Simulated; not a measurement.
# P4Mg2Si2, a composed functional: a self-consistent calculation at fixed positions

Program: an electronic-structure code (development build), plane waves with its own PAW datasets. The cell matches entry 1539501 of the Crystallography Open Database, at 1.042 times its volume per atom.

## Input

Lengths are in Å, energies in eV and positions fractional. Keys for the starting density, mixing and convergence are left out.

```yaml
crystal:
  lattice:
    - [0.0, 5.800234, 0.0]
    - [5.800234, 0.0, 0.0]
    - [2.900117, 2.900117, -5.117407]
  atoms:
    - { symbol: P, position: [0.375, 0.395, 0.75] }
    - { symbol: P, position: [0.605, 0.125, 0.25] }
    - { symbol: P, position: [0.875, 0.855, 0.75] }
    - { symbol: P, position: [0.145, 0.625, 0.25] }
    - { symbol: Mg, position: [0.5, 0.5, 0.0] }
    - { symbol: Mg, position: [0.25, 0.75, 0.5] }
    - { symbol: Si, position: [0.0, 0.0, 0.0] }
    - { symbol: Si, position: [0.75, 0.25, 0.5] }
kpoints:
  mp_grid: { grid: [2, 2, 2], shift: [0, 0, 0] }
magnetization:
  spin_polarized: false
scf:
  occupations: { method: fermi_dirac, width: 0.0163 }
hamiltonian:
  pseudopotentials: { kind: paw }
  xc: { exchange: pbe, correlation: pbe, exx: { coeff: 0.329 } }
basis:
  ecutwfc: 420
```

## Result

The hybrid ran on the mesh above. Its free energy and density were then corrected to a 4×4×4 mesh, by adding the change that a PBE run showed between the two meshes.

- Free energy: -8149.0638 eV per cell, -1018.6330 eV per atom (its zero depends on the PAW datasets)
- Valence electrons: 48
- k-points at the start of the run: 4
- Spin: not polarised

Electrons near each atom are the smooth valence density's integral over a sphere (radii in Å: P 1.39, Mg 1.40, Si 1.40). The spheres may overlap, only waves up to 11 Å⁻¹ are summed, and the values aren't ionic charges.

| Atom | Electrons |
|---|---|
| P 1 | 4.57 |
| P 2 | 4.57 |
| P 3 | 4.57 |
| P 4 | 4.57 |
| Mg 5 | 9.50 |
| Mg 6 | 9.50 |
| Si 7 | 3.05 |
| Si 8 | 3.05 |

Long-wave Fourier components of the smooth valence density, as its integral over the cell times exp(-iG·r), in electrons:

| h k l | d, Å | Re | Im |
|---|---|---|---|
| 0 1 0 | 5.046 | -6.76 | 6.76 |
| 0 1 1 | 5.046 | -6.76 | -6.76 |
| 1 0 0 | 5.046 | -6.76 | -6.76 |
| 1 0 1 | 5.046 | -6.76 | 6.76 |
| 1 1 0 | 3.200 | 17.0 | 8.31 |
| 1 1 2 | 3.200 | 17.0 | -8.31 |
| 1 -1 1 | 3.200 | 17.0 | 8.31 |
| 1 -1 -1 | 3.200 | 17.0 | -8.31 |
| 0 1 2 | 2.941 | -5.97 | 5.97 |
| 0 1 -1 | 2.941 | -5.97 | -5.97 |
| 1 0 2 | 2.941 | -5.97 | -5.97 |
| 1 0 -1 | 2.941 | -5.97 | 5.97 |
| 0 2 1 | 2.900 | 9.12 | 0.00 |
| 2 0 1 | 2.900 | 9.12 | 0.00 |

This state isn't known to be the ground state.
